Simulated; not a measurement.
# Ge4Ce2Ni2, a composed functional: a self-consistent calculation at fixed positions

Program: an electronic-structure code (development build), plane waves with its own PAW datasets. The cell is strained, with displaced atoms. It was generated, and needn't be a real material.

## Input

Lengths are in Å, energies in eV and positions fractional. Keys for the starting density, mixing and convergence are left out.

```yaml
crystal:
  lattice:
    - [4.610005, -0.033666, -0.062992]
    - [2.371532, -8.274143, 0.014312]
    - [0.062417, 0.022969, -4.226189]
  atoms:
    - { symbol: Ge, position: [0.460676, 0.084746, 0.785982] }
    - { symbol: Ge, position: [0.538606, 0.918804, 0.260956] }
    - { symbol: Ce, position: [0.104854, 0.779989, 0.755263] }
    - { symbol: Ce, position: [0.893195, 0.219742, 0.242606] }
    - { symbol: Ge, position: [0.755602, 0.504618, 0.736023] }
    - { symbol: Ge, position: [0.250551, 0.48578, 0.246088] }
    - { symbol: Ni, position: [0.332292, 0.362984, 0.742501] }
    - { symbol: Ni, position: [0.682281, 0.639594, 0.258166] }
kpoints:
  mp_grid: { grid: [4, 2, 4], shift: [0.5, 0.5, 0.0] }
magnetization:
  spin_polarized: false
scf:
  occupations: { method: fermi_dirac, width: 0.0897 }
  lower_state_search: standard
hamiltonian:
  pseudopotentials: { kind: paw }
  xc: { exchange: r2scan, correlation: pbe }
basis:
  ecutwfc: 500
```

## Result

- Free energy: -42081.6796 eV per cell, -5260.2100 eV per atom (its zero depends on the PAW datasets)
- Energy extrapolated to zero smearing: -42081.5307 eV per cell
- Valence electrons: 116
- k-points at the start of the run: 16
- Spin: not polarised

Electrons near each atom are the smooth valence density's integral over a sphere (radii in Å: Ge 1.40, Ce 1.40, Ni 1.38). The spheres may overlap, only waves up to 11 Å⁻¹ are summed, and the values aren't ionic charges.

| Atom | Electrons |
|---|---|
| Ge 1 | 13.12 |
| Ge 2 | 13.12 |
| Ce 3 | 9.19 |
| Ce 4 | 9.23 |
| Ge 5 | 13.11 |
| Ge 6 | 13.12 |
| Ni 7 | 17.88 |
| Ni 8 | 17.82 |

Long-wave Fourier components of the smooth valence density, as its integral over the cell times exp(-iG·r), in electrons:

| h k l | d, Å | Re | Im |
|---|---|---|---|
| 0 1 0 | 8.256 | -21.9 | -0.87 |
| 1 1 0 | 4.457 | -25.1 | 0.91 |
| 1 0 0 | 4.421 | -24.8 | 0.68 |
| 0 0 1 | 4.225 | 0.09 | -0.30 |
| 0 2 0 | 4.128 | 15.7 | 1.15 |
| 0 1 -1 | 3.778 | -17.0 | -1.27 |
| 0 1 1 | 3.744 | 23.4 | -2.34 |
| 1 2 0 | 3.561 | 10.2 | -1.39 |
| 1 -1 0 | 3.506 | 8.98 | -1.35 |
| 1 1 1 | 3.104 | -18.0 | 3.72 |
| 1 0 1 | 3.102 | 14.9 | -2.35 |
| 1 1 -1 | 3.029 | 16.4 | 0.08 |
| 1 0 -1 | 3.009 | -15.7 | -1.35 |
| 0 2 -1 | 2.969 | 11.2 | -2.41 |

This state isn't known to be the ground state.
